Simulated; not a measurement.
# Bi4CoS7, a composed functional: a self-consistent calculation at fixed positions

Program: an electronic-structure code (development build), plane waves with its own PAW datasets. The cell is a known structure type with other elements put in, at an estimated volume. It was generated, and needn't be a real material.

## Input

Lengths are in Å, energies in eV and positions fractional. Keys for the starting density, mixing and convergence are left out.

```yaml
crystal:
  lattice:
    - [0.0, 3.93408, 0.0]
    - [6.326399, -1.96704, 0.0]
    - [2.910765, 0.0, -11.353141]
  atoms:
    - { symbol: Bi, position: [0.12117, 0.24234, 0.07517] }
    - { symbol: Bi, position: [0.87883, 0.75766, 0.92483] }
    - { symbol: Bi, position: [0.32044, 0.64088, 0.33851] }
    - { symbol: Bi, position: [0.67956, 0.35912, 0.66149] }
    - { symbol: Co, position: [0.0, 0.0, 0.5] }
    - { symbol: S, position: [0.9703, 0.9406, 0.3067] }
    - { symbol: S, position: [0.0297, 0.0594, 0.6933] }
    - { symbol: S, position: [0.2552, 0.5104, 0.8564] }
    - { symbol: S, position: [0.7448, 0.4896, 0.1436] }
    - { symbol: S, position: [0.3536, 0.7072, 0.5475] }
    - { symbol: S, position: [0.6464, 0.2928, 0.4525] }
    - { symbol: S, position: [0.5, 0.0, 0.0] }
kpoints:
  mp_grid: { grid: [5, 3, 2], shift: [0.5, 0.5, 0.5] }
magnetization:
  spin_polarized: false
scf:
  occupations: { method: methfessel_paxton, width: 0.0748 }
  lower_state_search: "off"
hamiltonian:
  pseudopotentials: { kind: paw }
  xc: { exchange: { pbe: 0.61, rpw86: 0.39 }, correlation: pbe }
basis:
  ecutwfc: 420
```

## Result

- Free energy: -61212.1634 eV per cell, -5101.0136 eV per atom (its zero depends on the PAW datasets)
- Energy extrapolated to zero smearing: -61212.1642 eV per cell
- Valence electrons: 119
- k-points at the start of the run: 15
- Spin: not polarised

Electrons near each atom are the smooth valence density's integral over a sphere (radii in Å: Bi 1.40, Co 1.39, S 1.32). The spheres may overlap, only waves up to 11 Å⁻¹ are summed, and the values aren't ionic charges.

| Atom | Electrons |
|---|---|
| Bi 1 | 12.69 |
| Bi 2 | 12.69 |
| Bi 3 | 12.68 |
| Bi 4 | 12.68 |
| Co 5 | 16.27 |
| S 6 | 5.31 |
| S 7 | 5.31 |
| S 8 | 5.29 |
| S 9 | 5.29 |
| S 10 | 5.25 |
| S 11 | 5.25 |
| S 12 | 5.34 |

Long-wave Fourier components of the smooth valence density, as its integral over the cell times exp(-iG·r), in electrons:

| h k l | d, Å | Re | Im |
|---|---|---|---|
| 0 0 1 | 11.353 | -8.39 | 0.00 |
| 0 1 0 | 6.128 | 2.76 | 0.00 |
| 0 1 1 | 6.058 | -3.04 | 0.00 |
| 0 0 2 | 5.677 | 22.2 | 0.00 |
| 0 1 -1 | 4.907 | -12.8 | 0.00 |
| 0 1 2 | 4.801 | -11.3 | 0.00 |
| 0 0 3 | 3.784 | 7.05 | 0.00 |
| 1 0 0 | 3.746 | 18.3 | 0.00 |
| 1 -1 0 | 3.746 | 18.3 | 0.00 |
| 0 1 -2 | 3.728 | 45.2 | 0.00 |
| 0 1 3 | 3.651 | -32.4 | 0.00 |
| 1 0 1 | 3.640 | -11.4 | 0.00 |
| 1 -1 -1 | 3.640 | -11.4 | 0.00 |
| 1 0 -1 | 3.479 | 12.0 | 0.00 |

This state isn't known to be the ground state.
